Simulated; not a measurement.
# Ba2Ti2O6, r2SCAN +U: a self-consistent calculation at fixed positions

Program: an electronic-structure code (development build), plane waves with its own PAW datasets. The cell matches entry 9014179 of the Crystallography Open Database, at 0.969 times its volume per atom.

## Input

Lengths are in Å, energies in eV and positions fractional. Keys for the starting density, mixing and convergence are left out.

```yaml
crystal:
  lattice:
    - [3.97395533, 0.01062632, 3.96326965]
    - [0.010656, 3.96328944, 0.0]
    - [3.95264333, -0.01062632, -3.96326965]
  atoms:
    - { symbol: Ba, position: [0.0, 0.0, 0.0] }
    - { symbol: Ba, position: [0.5, 0.0, 0.5] }
    - { symbol: Ti, position: [0.4864, 0.4864, 0.0] }
    - { symbol: Ti, position: [0.9864, 0.4864, 0.5] }
    - { symbol: O, position: [0.2637, 0.5093, 0.2456] }
    - { symbol: O, position: [0.7637, 0.5093, 0.7456] }
    - { symbol: O, position: [0.2637, 0.5093, 0.7544] }
    - { symbol: O, position: [0.7637, 0.5093, 0.2544] }
    - { symbol: O, position: [0.0093, 0.0181, 0.5] }
    - { symbol: O, position: [0.5093, 0.0181, 0.0] }
kpoints:
  mp_grid: { grid: [3, 5, 3], shift: [0.0, 0.0, 0.0] }
magnetization:
  spin_polarized: true
scf:
  occupations: { method: tetrahedron }
hamiltonian:
  pseudopotentials: { kind: paw }
  xc: r2scan
  hubbard:
    projectors: all-electron-ortho-atomic
    sites: [{ species: Ti, l: d, u: 1.86, j: 0.89 }]
basis:
  ecutwfc: 500
```

## Result

- Free energy: -20365.8423 eV per cell, -2036.5842 eV per atom (its zero depends on the PAW datasets)
- Valence electrons: 80
- k-points at the start of the run: 16
- Spin: collinear, with every site's spin moment under 0.01 μB

Electrons near each atom are the smooth valence density's integral over a sphere (radii in Å: Ba 1.40, Ti 1.40, O 0.95). The spheres may overlap, only waves up to 11 Å⁻¹ are summed, and the values aren't ionic charges.

| Atom | Electrons |
|---|---|
| Ba 1 | 7.46 |
| Ba 2 | 7.46 |
| Ti 3 | 12.03 |
| Ti 4 | 12.03 |
| O 5 | 5.78 |
| O 6 | 5.78 |
| O 7 | 5.78 |
| O 8 | 5.78 |
| O 9 | 5.78 |
| O 10 | 5.78 |

Long-wave Fourier components of the smooth valence density, as its integral over the cell times exp(-iG·r), in electrons:

| h k l | d, Å | Re | Im |
|---|---|---|---|
| 0 1 0 | 3.963 | -17.0 | -1.47 |
| 1 0 1 | 3.963 | -17.0 | -1.47 |
| 1 0 -1 | 3.963 | -17.0 | -1.47 |
| 1 1 1 | 2.806 | 10.8 | 4.37 |
| 1 1 -1 | 2.806 | 10.8 | 4.37 |
| 2 0 0 | 2.806 | 10.8 | 4.37 |
| 1 -1 -1 | 2.799 | 10.8 | 0.00 |
| 1 -1 1 | 2.799 | 10.8 | 0.00 |
| 0 0 2 | 2.799 | 10.8 | 0.00 |
| 2 1 0 | 2.294 | 13.9 | -7.96 |
| 2 -1 0 | 2.286 | 14.0 | -2.66 |
| 0 1 2 | 2.286 | 14.0 | -2.66 |
| 0 1 -2 | 2.286 | 14.0 | -2.66 |
| 0 2 0 | 1.982 | 28.9 | -1.24 |

This state isn't known to be the ground state.
